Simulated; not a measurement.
# Hg6P4, PBE with spin-orbit coupling: a self-consistent calculation at fixed positions

Program: an electronic-structure code (development build), plane waves with its own PAW datasets. The cell is a known structure type with other elements put in, at an estimated volume. It was generated, and needn't be a real material.

## Input

Lengths are in Å, energies in eV and positions fractional. Keys for the starting density, mixing and convergence are left out.

```yaml
crystal:
  lattice:
    - [6.494167, 0.0, 0.0]
    - [0.0, 6.494167, 0.0]
    - [0.0, 0.0, 6.494167]
  atoms:
    - { symbol: Hg, position: [0.0, 0.5, 0.5] }
    - { symbol: Hg, position: [0.0, 0.5, 0.0] }
    - { symbol: Hg, position: [0.5, 0.0, 0.5] }
    - { symbol: Hg, position: [0.0, 0.0, 0.5] }
    - { symbol: Hg, position: [0.5, 0.0, 0.0] }
    - { symbol: Hg, position: [0.5, 0.5, 0.0] }
    - { symbol: P, position: [0.25, 0.25, 0.25] }
    - { symbol: P, position: [0.25, 0.75, 0.75] }
    - { symbol: P, position: [0.75, 0.75, 0.25] }
    - { symbol: P, position: [0.75, 0.25, 0.75] }
kpoints:
  mp_grid: { grid: [3, 3, 3], shift: [0.0, 0.0, 0.0] }
magnetization:
  noncollinear: true
  spin_orbit: true
scf:
  occupations: { method: fermi_dirac }
hamiltonian:
  pseudopotentials: { kind: paw_fr }
  xc: pbe
basis:
  ecutwfc: 420
```

## Result

- Free energy: -86142.6636 eV per cell, -8614.2664 eV per atom (its zero depends on the PAW datasets)
- Energy extrapolated to zero smearing: -86142.5634 eV per cell
- Valence electrons: 140
- k-points at the start of the run: 4
- Spin: spinor wavefunctions, with every site's spin moment under 0.01 μB

Electrons near each atom are the smooth valence density's integral over a sphere (radii in Å: Hg 1.40, P 1.39). The spheres may overlap, only waves up to 11 Å⁻¹ are summed, and the values aren't ionic charges.

| Atom | Electrons |
|---|---|
| Hg 1 | 18.50 |
| Hg 2 | 18.50 |
| Hg 3 | 18.50 |
| Hg 4 | 18.50 |
| Hg 5 | 18.50 |
| Hg 6 | 18.50 |
| P 7 | 4.17 |
| P 8 | 4.17 |
| P 9 | 4.17 |
| P 10 | 4.17 |

Long-wave Fourier components of the smooth valence density, as its integral over the cell times exp(-iG·r), in electrons:

| h k l | d, Å | Re | Im |
|---|---|---|---|
| 0 1 1 | 4.592 | -31.9 | 0.00 |
| 0 1 -1 | 4.592 | -31.9 | 0.00 |
| 1 0 1 | 4.592 | -31.9 | 0.00 |
| 1 0 -1 | 4.592 | -31.9 | 0.00 |
| 1 1 0 | 4.592 | -31.9 | 0.00 |
| 1 -1 0 | 4.592 | -31.9 | 0.00 |
| 1 1 1 | 3.749 | 0.00 | 10.2 |
| 1 1 -1 | 3.749 | 0.00 | -10.2 |
| 1 -1 1 | 3.749 | 0.00 | -10.2 |
| 1 -1 -1 | 3.749 | 0.00 | 10.2 |
| 0 0 2 | 3.247 | 71.6 | 0.00 |
| 0 2 0 | 3.247 | 71.6 | 0.00 |
| 2 0 0 | 3.247 | 71.6 | 0.00 |
| 1 1 2 | 2.651 | -22.3 | 0.00 |

This state isn't known to be the ground state.
